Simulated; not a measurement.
# Be5Te5, r2SCAN: a self-consistent calculation at fixed positions

Program: an electronic-structure code (development build), plane waves with its own PAW datasets. The cell is a slab in vacuum. It was generated, and needn't be a real material.

## Input

Lengths are in Å, energies in eV and positions fractional. Keys for the starting density, mixing and convergence are left out.

```yaml
crystal:
  lattice:
    - [3.455458, 0.0, 0.0]
    - [-0.01345, -3.347287, 0.0]
    - [0.0, 0.0, 32.06710635]
  atoms:
    - { symbol: Be, position: [0.037777, 0.051824, 0.3188766] }
    - { symbol: Be, position: [0.074813, 0.08627, 0.42364748] }
    - { symbol: Be, position: [0.156787, 0.131215, 0.53245438] }
    - { symbol: Be, position: [0.209878, 0.184701, 0.63163418] }
    - { symbol: Be, position: [0.263504, 0.30041, 0.73493087] }
    - { symbol: Te, position: [0.476717, 0.478421, 0.26506913] }
    - { symbol: Te, position: [0.548173, 0.585965, 0.37464831] }
    - { symbol: Te, position: [0.649896, 0.584086, 0.4739308] }
    - { symbol: Te, position: [0.67997, 0.656039, 0.57722749] }
    - { symbol: Te, position: [0.759631, 0.767938, 0.68377338] }
kpoints:
  mp_grid: { grid: [5, 5, 1], shift: [0.5, 0.0, 0.0] }
magnetization:
  spin_polarized: false
scf:
  occupations: { method: fermi_dirac }
  lower_state_search: "off"
hamiltonian:
  pseudopotentials: { kind: paw }
  xc: r2scan
efield:
  axis: 3
  dipole_correction: true
basis:
  ecutwfc: 500
```

## Result

- Free energy: -35431.6395 eV per cell, -3543.1640 eV per atom (its zero depends on the PAW datasets)
- Energy extrapolated to zero smearing: -35431.5445 eV per cell
- Valence electrons: 90
- k-points at the start of the run: 13
- Spin: not polarised

Electrons near each atom are the smooth valence density's integral over a sphere (radii in Å: Be 1.31, Te 1.40). The spheres may overlap, only waves up to 11 Å⁻¹ are summed, and the values aren't ionic charges.

| Atom | Electrons |
|---|---|
| Be 1 | 1.26 |
| Be 2 | 1.42 |
| Be 3 | 1.39 |
| Be 4 | 1.36 |
| Be 5 | 1.16 |
| Te 6 | 13.99 |
| Te 7 | 14.08 |
| Te 8 | 14.06 |
| Te 9 | 14.10 |
| Te 10 | 14.06 |

Long-wave Fourier components of the smooth valence density, as its integral over the cell times exp(-iG·r), in electrons:

| h k l | d, Å | Re | Im |
|---|---|---|---|
| 0 0 1 | 32.067 | -54.9 | -6.62 |
| 0 0 2 | 16.034 | -2.73 | -0.87 |
| 0 0 3 | 10.689 | 16.2 | 6.16 |
| 0 0 4 | 8.017 | 4.09 | 3.93 |
| 0 0 5 | 6.413 | -8.51 | -9.18 |
| 0 0 6 | 5.345 | -6.37 | -5.73 |
| 0 0 7 | 4.581 | 9.20 | 14.9 |
| 0 0 8 | 4.008 | 2.84 | 8.21 |
| 0 0 9 | 3.563 | -6.74 | -41.4 |
| 1 0 0 | 3.455 | -28.7 | 27.7 |
| 1 0 1 | 3.436 | 5.48 | -5.36 |
| 1 0 -1 | 3.436 | 27.5 | -37.8 |
| 1 0 2 | 3.378 | 11.0 | -2.18 |
| 1 0 -2 | 3.378 | -7.44 | 17.7 |

This state isn't known to be the ground state.
